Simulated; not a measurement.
# Na4Ag2As2, HSE06: a self-consistent calculation at fixed positions

Program: an electronic-structure code (development build), plane waves with its own PAW datasets. The cell is strained, with displaced atoms. It was generated, and needn't be a real material.

## Input

Lengths are in Å, energies in eV and positions fractional. Keys for the starting density, mixing and convergence are left out.

```yaml
crystal:
  lattice:
    - [4.295664, 3.594508, -0.000246]
    - [4.299309, -3.598861, -0.002359]
    - [0.001657, -0.001605, -5.464628]
  atoms:
    - { symbol: Na, position: [0.68279, 0.972132, 0.715548] }
    - { symbol: Na, position: [0.337761, 0.026231, 0.244586] }
    - { symbol: Na, position: [0.9663, 0.690574, 0.267645] }
    - { symbol: Na, position: [0.044403, 0.333371, 0.804604] }
    - { symbol: Ag, position: [0.510358, 0.484026, 0.00668] }
    - { symbol: Ag, position: [0.502961, 0.488734, 0.483152] }
    - { symbol: As, position: [0.210079, 0.795382, 0.750756] }
    - { symbol: As, position: [0.766168, 0.241808, 0.251825] }
kpoints:
  mp_grid: { grid: [2, 2, 2], shift: [0, 0, 0] }
magnetization:
  spin_polarized: false
scf:
  occupations: { method: fermi_dirac }
hamiltonian:
  pseudopotentials: { kind: paw }
  xc: hse06
basis:
  ecutwfc: 420
```

## Result

The hybrid ran on the mesh above. Its free energy and density were then corrected to a 3×3×4 mesh, by adding the change that a PBE run showed between the two meshes.

- Free energy: -30850.7411 eV per cell, -3856.3426 eV per atom (its zero depends on the PAW datasets)
- Valence electrons: 104
- k-points at the start of the run: 8
- Spin: not polarised

Electrons near each atom are the smooth valence density's integral over a sphere (radii in Å: Na 1.40, Ag 1.40, As 1.40). The spheres may overlap, only waves up to 11 Å⁻¹ are summed, and the values aren't ionic charges.

| Atom | Electrons |
|---|---|
| Na 1 | 8.31 |
| Na 2 | 8.31 |
| Na 3 | 8.30 |
| Na 4 | 8.31 |
| Ag 5 | 18.39 |
| Ag 6 | 18.39 |
| As 7 | 14.09 |
| As 8 | 14.54 |

Long-wave Fourier components of the smooth valence density, as the integral over the cell of the density times exp(-iG·r), in electrons:

| h k l | d, Å | Re | Im |
|---|---|---|---|
| 0 1 0 | 5.519 | -19.9 | -2.74 |
| 1 0 0 | 5.514 | -20.6 | 1.67 |
| 0 0 1 | 5.465 | 0.35 | -3.01 |
| 1 1 0 | 4.298 | 36.5 | 1.92 |
| 0 1 1 | 3.885 | -15.2 | 0.47 |
| 0 1 -1 | 3.882 | 10.7 | -7.34 |
| 1 0 -1 | 3.881 | -11.8 | -6.30 |
| 1 0 1 | 3.881 | 15.9 | 2.33 |
| 1 -1 0 | 3.597 | -0.21 | -7.50 |
| 1 1 1 | 3.379 | -1.19 | -6.10 |
| 1 1 -1 | 3.377 | 0.05 | -1.71 |
| 1 -1 -1 | 3.005 | 18.4 | 0.41 |
| 1 -1 1 | 3.003 | -18.7 | 0.22 |
| 0 2 0 | 2.760 | 10.2 | 9.50 |

This state isn't known to be the ground state.
